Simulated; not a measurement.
# Mn2Al2F10, a composed functional: a self-consistent calculation at fixed positions

Program: an electronic-structure code (development build), plane waves with its own PAW datasets. The cell matches entry 1000348 of the Crystallography Open Database, at 1.033 times its volume per atom.

## Input

Lengths are in Å, energies in eV and positions fractional. Keys for the starting density, mixing and convergence are left out.

```yaml
crystal:
  lattice:
    - [1.81118284, 4.98015897, 0.0]
    - [1.81118284, -4.98015897, 0.0]
    - [0.0, 0.0, -9.63989773]
  atoms:
    - { symbol: Mn, position: [0.5, 0.5, 0.0] }
    - { symbol: Mn, position: [0.5, 0.5, 0.5] }
    - { symbol: Al, position: [0.2059, 0.7941, 0.75] }
    - { symbol: Al, position: [0.7941, 0.2059, 0.25] }
    - { symbol: F, position: [0.3296, 0.6704, 0.8824] }
    - { symbol: F, position: [0.6704, 0.3296, 0.3824] }
    - { symbol: F, position: [0.6704, 0.3296, 0.1176] }
    - { symbol: F, position: [0.3296, 0.6704, 0.6176] }
    - { symbol: F, position: [0.0731, 0.9269, 0.8844] }
    - { symbol: F, position: [0.9269, 0.0731, 0.3844] }
    - { symbol: F, position: [0.9269, 0.0731, 0.1156] }
    - { symbol: F, position: [0.0731, 0.9269, 0.6156] }
    - { symbol: F, position: [0.6923, 0.3077, 0.75] }
    - { symbol: F, position: [0.3077, 0.6923, 0.25] }
kpoints:
  mp_grid: { grid: [5, 5, 2], shift: [0.0, 0.0, 0.5] }
magnetization:
  spin_polarized: false
scf:
  occupations: { method: fermi_dirac }
  lower_state_search: "off"
hamiltonian:
  pseudopotentials: { kind: paw }
  xc: { exchange: rpw86, correlation: lda }
basis:
  ecutwfc: 420
```

## Result

- Free energy: -17279.9214 eV per cell, -1234.2801 eV per atom (its zero depends on the PAW datasets)
- Energy extrapolated to zero smearing: -17279.6752 eV per cell
- Valence electrons: 106
- k-points at the start of the run: 9
- Spin: not polarised

Electrons near each atom are the smooth valence density's integral over a sphere (radii in Å: Mn 1.40, Al 1.40, F 0.96). The spheres may overlap, only waves up to 11 Å⁻¹ are summed, and the values aren't ionic charges.

| Atom | Electrons |
|---|---|
| Mn 1 | 14.00 |
| Mn 2 | 14.00 |
| Al 3 | 4.48 |
| Al 4 | 4.48 |
| F 5 | 6.78 |
| F 6 | 6.78 |
| F 7 | 6.78 |
| F 8 | 6.78 |
| F 9 | 6.75 |
| F 10 | 6.75 |
| F 11 | 6.75 |
| F 12 | 6.75 |
| F 13 | 6.84 |
| F 14 | 6.84 |

Long-wave Fourier components of the smooth valence density, as its integral over the cell times exp(-iG·r), in electrons:

| h k l | d, Å | Re | Im |
|---|---|---|---|
| 1 -1 0 | 4.980 | 14.9 | 0.00 |
| 0 0 2 | 4.820 | 15.0 | 0.00 |
| 1 -1 1 | 4.425 | 8.42 | 0.00 |
| 1 -1 -1 | 4.425 | -8.42 | 0.00 |
| 1 -1 2 | 3.463 | 32.4 | 0.00 |
| 1 -1 -2 | 3.463 | 32.4 | 0.00 |
| 1 0 0 | 3.404 | -16.1 | 0.00 |
| 0 1 0 | 3.404 | -16.1 | 0.00 |
| 1 0 1 | 3.210 | 10.4 | 0.00 |
| 1 0 -1 | 3.210 | -10.4 | 0.00 |
| 0 1 1 | 3.210 | -10.4 | 0.00 |
| 0 1 -1 | 3.210 | 10.4 | 0.00 |
| 0 1 2 | 2.781 | -14.8 | 0.00 |
| 0 1 -2 | 2.781 | -14.8 | 0.00 |

This state isn't known to be the ground state.
